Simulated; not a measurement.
# Ir4Ge4Ce2, r2SCAN: a self-consistent calculation at fixed positions

Program: an electronic-structure code (development build), plane waves with its own PAW datasets. The cell is strained, with displaced atoms. It was generated, and needn't be a real material.

## Input

Lengths are in Å, energies in eV and positions fractional. Keys for the starting density, mixing and convergence are left out.

```yaml
crystal:
  lattice:
    - [4.266029, 0.050693, 0.013836]
    - [0.050693, 4.325692, 0.016031]
    - [0.032926, 0.03815, 10.268785]
  atoms:
    - { symbol: Ir, position: [0.942009, 0.968535, 0.00357] }
    - { symbol: Ir, position: [0.463428, 0.480742, 0.974441] }
    - { symbol: Ge, position: [0.95539, 0.475944, 0.851562] }
    - { symbol: Ge, position: [0.397475, 0.051022, 0.123712] }
    - { symbol: Ce, position: [0.981526, 0.52977, 0.276105] }
    - { symbol: Ce, position: [0.520621, 0.943852, 0.7483] }
    - { symbol: Ge, position: [0.020729, 0.908037, 0.51447] }
    - { symbol: Ge, position: [0.508429, 0.459238, 0.520408] }
    - { symbol: Ir, position: [0.974861, 0.481268, 0.6381] }
    - { symbol: Ir, position: [0.484786, 0.977657, 0.372253] }
kpoints:
  mp_grid: { grid: [4, 4, 2], shift: [0.0, 0.0, 0.0] }
magnetization:
  spin_polarized: false
scf:
  occupations: { method: fermi_dirac }
  lower_state_search: standard
hamiltonian:
  pseudopotentials: { kind: paw }
  xc: r2scan
basis:
  ecutwfc: 500
```

## Result

- Free energy: -78191.6397 eV per cell, -7819.1640 eV per atom (its zero depends on the PAW datasets)
- Energy extrapolated to zero smearing: -78191.4547 eV per cell
- Valence electrons: 148
- k-points at the start of the run: 20
- Spin: not polarised

Electrons near each atom are the smooth valence density's integral over a sphere (radii in Å: Ir 1.40, Ge 1.40, Ce 1.40). The spheres may overlap, only waves up to 11 Å⁻¹ are summed, and the values aren't ionic charges.

| Atom | Electrons |
|---|---|
| Ir 1 | 15.97 |
| Ir 2 | 16.01 |
| Ge 3 | 13.70 |
| Ge 4 | 13.35 |
| Ce 5 | 9.27 |
| Ce 6 | 9.34 |
| Ge 7 | 13.45 |
| Ge 8 | 13.33 |
| Ir 9 | 16.57 |
| Ir 10 | 16.11 |

Long-wave Fourier components of the smooth valence density, as its integral over the cell times exp(-iG·r), in electrons:

| h k l | d, Å | Re | Im |
|---|---|---|---|
| 0 0 1 | 10.268 | -0.57 | 7.40 |
| 0 0 2 | 5.134 | 28.6 | 0.78 |
| 0 1 0 | 4.325 | -2.45 | 3.21 |
| 1 0 0 | 4.265 | 1.14 | -0.31 |
| 0 1 1 | 3.996 | 3.11 | -31.0 |
| 0 1 -1 | 3.975 | 2.49 | 18.4 |
| 1 0 1 | 3.948 | -9.61 | 16.4 |
| 1 0 -1 | 3.930 | 8.37 | -18.4 |
| 0 0 3 | 3.423 | 5.54 | 4.62 |
| 0 1 2 | 3.320 | -0.23 | -0.89 |
| 0 1 -2 | 3.296 | 7.66 | 4.15 |
| 1 0 2 | 3.291 | -9.22 | -7.01 |
| 1 0 -2 | 3.271 | 1.49 | 3.57 |
| 1 1 0 | 3.073 | -10.5 | 2.12 |

This state isn't known to be the ground state.
